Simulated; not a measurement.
# W2C2, BLYP: a self-consistent calculation at fixed positions

Program: an electronic-structure code (development build), plane waves with its own PAW datasets. The cell matches entry 2102280 of the Crystallography Open Database, at 0.975 times its volume per atom.

## Input

Lengths are in Å, energies in eV and positions fractional. Keys for the starting density, mixing and convergence are left out.

```yaml
crystal:
  lattice:
    - [2.87682059, 0.0, 2.80434736]
    - [-1.4384103, 2.49140377, 0.0]
    - [2.87682059, 0.0, -2.80434736]
  atoms:
    - { symbol: W, position: [0.0, 0.0, 0.0] }
    - { symbol: W, position: [0.5, 0.0, 0.5] }
    - { symbol: C, position: [0.083335, 0.33333, 0.583335] }
    - { symbol: C, position: [0.583335, 0.33333, 0.083335] }
kpoints:
  mp_grid: { grid: [5, 7, 5], shift: [0.5, 0.0, 0.5] }
magnetization:
  spin_polarized: true
scf:
  occupations: { method: fermi_dirac }
hamiltonian:
  pseudopotentials: { kind: paw }
  xc: blyp
basis:
  ecutwfc: 420
```

## Result

- Free energy: -21321.3323 eV per cell, -5330.3331 eV per atom (its zero depends on the PAW datasets)
- Energy extrapolated to zero smearing: -21321.3217 eV per cell
- Valence electrons: 36
- k-points at the start of the run: 54
- Spin: collinear, with every site's spin moment under 0.01 μB

Electrons near each atom are the smooth valence density's integral over a sphere (radii in Å: W 1.40, C 1.06). The spheres may overlap, only waves up to 11 Å⁻¹ are summed, and the values aren't ionic charges.

| Atom | Electrons |
|---|---|
| W 1 | 13.13 |
| W 2 | 13.13 |
| C 3 | 4.21 |
| C 4 | 4.21 |

Long-wave Fourier components of the smooth valence density, as its integral over the cell times exp(-iG·r), in electrons:

| h k l | d, Å | Re | Im |
|---|---|---|---|
| 1 0 -1 | 2.804 | 9.08 | 0.00 |
| 0 1 0 | 2.491 | 9.58 | -3.29 |
| 1 -1 1 | 2.491 | 9.58 | -3.29 |
| 1 0 1 | 2.491 | 9.58 | 3.29 |
| 0 1 -2 | 1.863 | 7.71 | -1.88 |
| 2 -1 0 | 1.863 | 7.71 | 1.88 |
| 1 1 -1 | 1.863 | 7.71 | 1.88 |
| 1 -1 -1 | 1.863 | 7.71 | -1.88 |
| 0 0 2 | 1.863 | 7.71 | -1.88 |
| 2 0 0 | 1.863 | 7.71 | -1.88 |
| 1 -2 1 | 1.438 | 3.98 | 0.00 |
| 1 1 1 | 1.438 | 3.97 | 0.00 |
| 2 -1 2 | 1.438 | 3.98 | 0.00 |
| 2 0 -2 | 1.402 | 3.58 | 0.00 |

This state isn't known to be the ground state.
